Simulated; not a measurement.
# I6Tl2Pb2, r2SCAN: a self-consistent calculation at fixed positions

Program: an electronic-structure code (development build), plane waves with its own PAW datasets. The cell is strained, with displaced atoms. It was generated, and needn't be a real material.

## Input

Lengths are in Å, energies in eV and positions fractional. Keys for the starting density, mixing and convergence are left out.

```yaml
crystal:
  lattice:
    - [4.636934, -0.01311, 0.009105]
    - [2.339564, -7.39473, -0.063624]
    - [-0.023343, -0.108615, -11.843954]
  atoms:
    - { symbol: I, position: [0.922218, 0.136119, 0.751505] }
    - { symbol: I, position: [0.066868, 0.85366, 0.248973] }
    - { symbol: Tl, position: [0.220935, 0.50547, 0.7445] }
    - { symbol: Tl, position: [0.776894, 0.488604, 0.266531] }
    - { symbol: I, position: [0.66429, 0.722915, 0.938736] }
    - { symbol: I, position: [0.338193, 0.296133, 0.42271] }
    - { symbol: I, position: [0.411194, 0.279024, 0.038844] }
    - { symbol: I, position: [0.643902, 0.711214, 0.555469] }
    - { symbol: Pb, position: [0.983804, 0.008502, 0.988415] }
    - { symbol: Pb, position: [0.989801, 0.008789, 0.502079] }
kpoints:
  mp_grid: { grid: [4, 3, 2], shift: [0.0, 0.0, 0.5] }
magnetization:
  spin_polarized: false
scf:
  occupations: { method: fermi_dirac }
  lower_state_search: "off"
hamiltonian:
  pseudopotentials: { kind: paw }
  xc: r2scan
basis:
  ecutwfc: 500
```

## Result

- Free energy: -91934.2282 eV per cell, -9193.4228 eV per atom (its zero depends on the PAW datasets)
- Energy extrapolated to zero smearing: -91934.2282 eV per cell
- Valence electrons: 156
- k-points at the start of the run: 12
- Spin: not polarised

Electrons near each atom are the smooth valence density's integral over a sphere (radii in Å: I 1.40, Tl 1.40, Pb 1.40). The spheres may overlap, only waves up to 11 Å⁻¹ are summed, and the values aren't ionic charges.

| Atom | Electrons |
|---|---|
| I 1 | 15.13 |
| I 2 | 15.09 |
| Tl 3 | 11.12 |
| Tl 4 | 11.14 |
| I 5 | 15.10 |
| I 6 | 15.11 |
| I 7 | 15.12 |
| I 8 | 15.09 |
| Pb 9 | 11.90 |
| Pb 10 | 11.80 |

Long-wave Fourier components of the smooth valence density, as the integral over the cell of the density times exp(-iG·r), in electrons:

| h k l | d, Å | Re | Im |
|---|---|---|---|
| 0 0 1 | 11.842 | -0.22 | 1.30 |
| 0 1 0 | 7.387 | 7.62 | -0.83 |
| 0 1 1 | 6.320 | 5.19 | 0.60 |
| 0 1 -1 | 6.216 | 2.46 | -3.60 |
| 0 0 2 | 5.921 | 15.2 | 8.93 |
| 0 1 2 | 4.662 | 18.1 | -2.31 |
| 0 1 -2 | 4.579 | 9.72 | 0.78 |
| 1 1 0 | 4.431 | 9.83 | 5.19 |
| 1 0 0 | 4.417 | 13.7 | 5.95 |
| 1 1 1 | 4.153 | 8.20 | 5.63 |
| 1 0 -1 | 4.151 | 4.39 | 2.37 |
| 1 1 -1 | 4.148 | -4.97 | 5.99 |
| 1 0 1 | 4.126 | -11.0 | 4.66 |
| 0 0 3 | 3.947 | 9.41 | 3.50 |

This state isn't known to be the ground state.
